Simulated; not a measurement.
# LuO6RuCs2, a composed functional: a self-consistent calculation at fixed positions

Program: an electronic-structure code (development build), plane waves with its own PAW datasets. The cell is a known structure type with other elements put in, at an estimated volume. It was generated, and needn't be a real material.

## Input

Lengths are in Å, energies in eV and positions fractional. Keys for the starting density, mixing and convergence are left out.

```yaml
crystal:
  lattice:
    - [0.0, 4.361917, 4.361917]
    - [4.361917, 0.0, 4.361917]
    - [4.361917, 4.361917, 0.0]
  atoms:
    - { symbol: Lu, position: [0.0, 0.0, 0.0] }
    - { symbol: O, position: [0.7369, 0.2631, 0.2631] }
    - { symbol: O, position: [0.2631, 0.7369, 0.2631] }
    - { symbol: O, position: [0.2631, 0.7369, 0.7369] }
    - { symbol: O, position: [0.7369, 0.2631, 0.7369] }
    - { symbol: O, position: [0.2631, 0.2631, 0.7369] }
    - { symbol: O, position: [0.7369, 0.7369, 0.2631] }
    - { symbol: Ru, position: [0.5, 0.5, 0.5] }
    - { symbol: Cs, position: [0.25, 0.25, 0.25] }
    - { symbol: Cs, position: [0.75, 0.75, 0.75] }
kpoints:
  mp_grid: { grid: [4, 4, 4], shift: [0.0, 0.0, 0.0] }
magnetization:
  spin_polarized: false
scf:
  occupations: { method: fermi_dirac }
  lower_state_search: "off"
hamiltonian:
  pseudopotentials: { kind: paw }
  xc: { exchange: r2scan, correlation: pbe }
basis:
  ecutwfc: 500
```

## Result

- Free energy: -35414.7152 eV per cell, -3541.4715 eV per atom (its zero depends on the PAW datasets)
- Energy extrapolated to zero smearing: -35414.6247 eV per cell
- Valence electrons: 95
- k-points at the start of the run: 8
- Spin: not polarised

Electrons near each atom are the smooth valence density's integral over a sphere (radii in Å: Lu 1.40, O 0.95, Ru 1.40, Cs 1.40). The spheres may overlap, only waves up to 11 Å⁻¹ are summed, and the values aren't ionic charges.

| Atom | Electrons |
|---|---|
| Lu 1 | 22.81 |
| O 2 | 5.57 |
| O 3 | 5.57 |
| O 4 | 5.57 |
| O 5 | 5.57 |
| O 6 | 5.57 |
| O 7 | 5.57 |
| Ru 8 | 14.94 |
| Cs 9 | 6.73 |
| Cs 10 | 6.73 |

Long-wave Fourier components of the smooth valence density, as its integral over the cell times exp(-iG·r), in electrons:

| h k l | d, Å | Re | Im |
|---|---|---|---|
| 0 0 1 | 5.037 | 5.65 | 0.00 |
| 0 1 0 | 5.037 | 5.65 | 0.00 |
| 1 0 0 | 5.037 | 5.65 | 0.00 |
| 1 1 1 | 5.037 | 5.65 | 0.00 |
| 0 1 1 | 4.362 | 32.6 | 0.00 |
| 1 0 1 | 4.362 | 32.6 | 0.00 |
| 1 1 0 | 4.362 | 32.6 | 0.00 |
| 0 1 -1 | 3.084 | 24.3 | 0.00 |
| 1 0 -1 | 3.084 | 24.3 | 0.00 |
| 1 1 2 | 3.084 | 24.3 | 0.00 |
| 1 2 1 | 3.084 | 24.3 | 0.00 |
| 1 -1 0 | 3.084 | 24.3 | 0.00 |
| 2 1 1 | 3.084 | 24.3 | 0.00 |
| 0 1 2 | 2.630 | 8.32 | 0.00 |

This state isn't known to be the ground state.
